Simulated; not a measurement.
# Ga2Pt2Rh2, a composed functional: a self-consistent calculation at fixed positions

Program: an electronic-structure code (development build), plane waves with its own PAW datasets. The cell is a known structure type with other elements put in, then strained and with its atoms displaced. It was generated, and needn't be a real material.

## Input

Lengths are in Å, energies in eV and positions fractional. Keys for the starting density, mixing and convergence are left out.

```yaml
crystal:
  lattice:
    - [4.276005, -0.018268, 0.031455]
    - [-2.153823, 3.838506, 0.071409]
    - [0.040525, 0.12963, 5.571606]
  atoms:
    - { symbol: Ga, position: [0.308233, 0.654188, 0.737538] }
    - { symbol: Ga, position: [0.656004, 0.304138, 0.251474] }
    - { symbol: Pt, position: [0.335091, 0.653078, 0.270527] }
    - { symbol: Pt, position: [0.664228, 0.330279, 0.739216] }
    - { symbol: Rh, position: [0.028693, 0.026901, 0.989131] }
    - { symbol: Rh, position: [0.005652, 0.973199, 0.506772] }
kpoints:
  mp_grid: { grid: [5, 5, 3], shift: [0.5, 0.0, 0.5] }
magnetization:
  spin_polarized: false
scf:
  occupations: { method: gaussian, width: 0.0468 }
  lower_state_search: "off"
hamiltonian:
  pseudopotentials: { kind: paw }
  xc: { exchange: r2scan, correlation: pbe }
basis:
  ecutwfc: 500
```

## Result

- Free energy: -45481.2292 eV per cell, -7580.2049 eV per atom (its zero depends on the PAW datasets)
- Energy extrapolated to zero smearing: -45481.2272 eV per cell
- Valence electrons: 96
- k-points at the start of the run: 38
- Spin: not polarised

Electrons near each atom are the smooth valence density's integral over a sphere (radii in Å: Ga 1.40, Pt 1.40, Rh 1.40). The spheres may overlap, only waves up to 11 Å⁻¹ are summed, and the values aren't ionic charges.

| Atom | Electrons |
|---|---|
| Ga 1 | 12.39 |
| Ga 2 | 12.29 |
| Pt 3 | 17.14 |
| Pt 4 | 17.16 |
| Rh 5 | 16.16 |
| Rh 6 | 16.25 |

Long-wave Fourier components of the smooth valence density, as its integral over the cell times exp(-iG·r), in electrons:

| h k l | d, Å | Re | Im |
|---|---|---|---|
| 0 0 1 | 5.567 | -4.05 | 1.69 |
| 0 1 0 | 3.826 | 2.04 | -1.94 |
| 1 -1 0 | 3.747 | 1.21 | -1.87 |
| 1 0 0 | 3.718 | 2.42 | -3.77 |
| 0 1 1 | 3.223 | 4.65 | -4.85 |
| 1 0 1 | 3.144 | -1.62 | 2.64 |
| 1 -1 -1 | 3.122 | -3.31 | 0.45 |
| 1 -1 1 | 3.095 | 6.56 | 1.41 |
| 0 1 -1 | 3.087 | -1.05 | -4.76 |
| 1 0 -1 | 3.043 | 3.85 | -3.35 |
| 0 0 2 | 2.783 | -17.2 | 0.53 |
| 0 1 2 | 2.302 | 29.9 | 1.97 |
| 1 0 2 | 2.267 | 32.0 | -0.90 |
| 1 -1 -2 | 2.244 | 32.9 | -2.67 |

This state isn't known to be the ground state.
